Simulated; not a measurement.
# S, PBE: a self-consistent calculation at fixed positions

Program: an electronic-structure code (development build), plane waves with its own PAW datasets. The system is an isolated atom, molecule or cluster in a periodic box.

## Input

Lengths are in Å, energies in eV and positions fractional. Keys for the starting density, mixing and convergence are left out.

```yaml
crystal:
  lattice:
    - [5.582535, 0.0, 0.0]
    - [0.0, 9.676038, 0.0]
    - [0.0, 0.0, 6.158187]
  atoms:
    - { symbol: S, position: [0.710378, 0.828722, 0.9078] }
kpoints:
  mp_grid: { grid: [1, 1, 1], shift: [0.0, 0.0, 0.0] }
magnetization:
  spin_polarized: false
scf:
  occupations: { method: fermi_dirac }
  lower_state_search: "off"
hamiltonian:
  pseudopotentials: { kind: paw }
  xc: pbe
basis:
  ecutwfc: 420
```

## Result

- Free energy: -898.2700 eV per cell, -898.2700 eV per atom (its zero depends on the PAW datasets)
- Energy extrapolated to zero smearing: -898.0793 eV per cell
- Valence electrons: 6
- k-points at the start of the run: 1
- Spin: not polarised

Electrons near each atom are the smooth valence density's integral over a sphere (radii in Å: S 1.32). The spheres may overlap, only waves up to 11 Å⁻¹ are summed, and the values aren't ionic charges.

| Atom | Electrons |
|---|---|
| S 1 | 4.71 |

Long-wave Fourier components of the smooth valence density, as its integral over the cell times exp(-iG·r), in electrons:

| h k l | d, Å | Re | Im |
|---|---|---|---|
| 0 1 0 | 9.676 | 2.60 | 4.83 |
| 0 0 1 | 6.158 | 4.05 | 2.65 |
| 1 0 0 | 5.582 | -1.14 | 4.49 |
| 0 1 1 | 5.195 | -0.38 | 4.42 |
| 0 1 -1 | 5.195 | 3.89 | 2.11 |
| 0 2 0 | 4.838 | -2.32 | 3.52 |
| 1 1 0 | 4.835 | -4.12 | 1.03 |
| 1 -1 0 | 4.835 | 3.13 | 2.88 |
| 1 0 1 | 4.136 | -2.77 | 2.54 |
| 1 0 -1 | 4.136 | 1.22 | 3.56 |
| 0 2 1 | 3.804 | -3.15 | 1.37 |
| 0 2 -1 | 3.804 | -0.01 | 3.43 |
| 1 1 1 | 3.803 | -3.27 | -1.13 |
| 1 1 -1 | 3.803 | -2.35 | 2.54 |

This state isn't known to be the ground state.
